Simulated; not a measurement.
# Na3F6PH4Pt, a composed functional: a self-consistent calculation at fixed positions

Program: an electronic-structure code (development build), plane waves with its own PAW datasets. The cell is a stack of two films. It was generated, and needn't be a real material.

## Input

Lengths are in Å, energies in eV and positions fractional. Keys for the starting density, mixing and convergence are left out.

```yaml
crystal:
  lattice:
    - [5.150699, -0.075098, 0.040802]
    - [-2.527395, 4.477485, -0.084654]
    - [0.072382, -0.131639, 9.15507]
  atoms:
    - { symbol: Na, position: [0.507707, 0.1394, 0.309705] }
    - { symbol: F, position: [0.699907, 0.944529, 0.159534] }
    - { symbol: F, position: [0.130959, 0.97907, 0.150948] }
    - { symbol: F, position: [0.322272, 0.338129, 0.446595] }
    - { symbol: F, position: [0.903226, 0.361319, 0.434138] }
    - { symbol: F, position: [0.323, 0.76359, 0.44766] }
    - { symbol: F, position: [0.700094, 0.552483, 0.151881] }
    - { symbol: P, position: [0.841508, 0.806114, 0.045353] }
    - { symbol: H, position: [0.343089, 0.81783, 0.828674] }
    - { symbol: H, position: [0.904658, 0.398386, 0.848643] }
    - { symbol: H, position: [0.061311, 0.228475, 0.64898] }
    - { symbol: H, position: [0.482524, 0.638267, 0.659159] }
    - { symbol: Pt, position: [0.177981, 0.517011, 0.753319] }
    - { symbol: Na, position: [0.520617, 0.173837, 0.653911] }
    - { symbol: Na, position: [0.840542, 0.821746, 0.855156] }
kpoints:
  mp_grid: { grid: [4, 4, 2], shift: [0.0, 0.0, 0.0] }
magnetization:
  spin_polarized: false
scf:
  occupations: { method: fermi_dirac }
  lower_state_search: "off"
hamiltonian:
  pseudopotentials: { kind: paw }
  xc: { exchange: r2scan, correlation: pbesol }
basis:
  ecutwfc: 500
```

## Result

- Free energy: -22706.7252 eV per cell, -1513.7817 eV per atom (its zero depends on the PAW datasets)
- Energy extrapolated to zero smearing: -22706.5619 eV per cell
- Valence electrons: 96
- k-points at the start of the run: 20
- Spin: not polarised

Electrons near each atom are the smooth valence density's integral over a sphere (radii in Å: Na 1.40, F 0.96, P 1.39, H 0.66, Pt 1.40). The spheres may overlap, only waves up to 11 Å⁻¹ are summed, and the values aren't ionic charges.

| Atom | Electrons |
|---|---|
| Na 1 | 8.66 |
| F 2 | 6.87 |
| F 3 | 6.85 |
| F 4 | 6.55 |
| F 5 | 6.54 |
| F 6 | 6.54 |
| F 7 | 6.93 |
| P 8 | 8.70 |
| H 9 | 0.83 |
| H 10 | 0.82 |
| H 11 | 0.72 |
| H 12 | 0.71 |
| Pt 13 | 17.63 |
| Na 14 | 8.24 |
| Na 15 | 9.12 |

Long-wave Fourier components of the smooth valence density, as its integral over the cell times exp(-iG·r), in electrons:

| h k l | d, Å | Re | Im |
|---|---|---|---|
| 0 0 1 | 9.151 | -6.22 | 0.63 |
| 0 0 2 | 4.576 | -15.8 | -0.28 |
| 1 -1 0 | 4.462 | -5.70 | 1.11 |
| 1 0 0 | 4.449 | -3.10 | -3.73 |
| 0 1 0 | 4.439 | -2.89 | -0.46 |
| 1 -1 1 | 4.056 | 5.23 | -8.03 |
| 0 1 -1 | 4.040 | 12.0 | 34.5 |
| 1 0 -1 | 4.002 | 0.09 | 7.04 |
| 1 0 1 | 4.000 | 23.3 | 25.1 |
| 1 -1 -1 | 3.967 | 32.1 | 2.66 |
| 0 1 1 | 3.950 | 4.54 | 2.78 |
| 1 -1 2 | 3.240 | -1.34 | -7.59 |
| 0 1 -2 | 3.233 | 1.33 | 7.95 |
| 1 0 -2 | 3.191 | -4.12 | -3.72 |

This state isn't known to be the ground state.
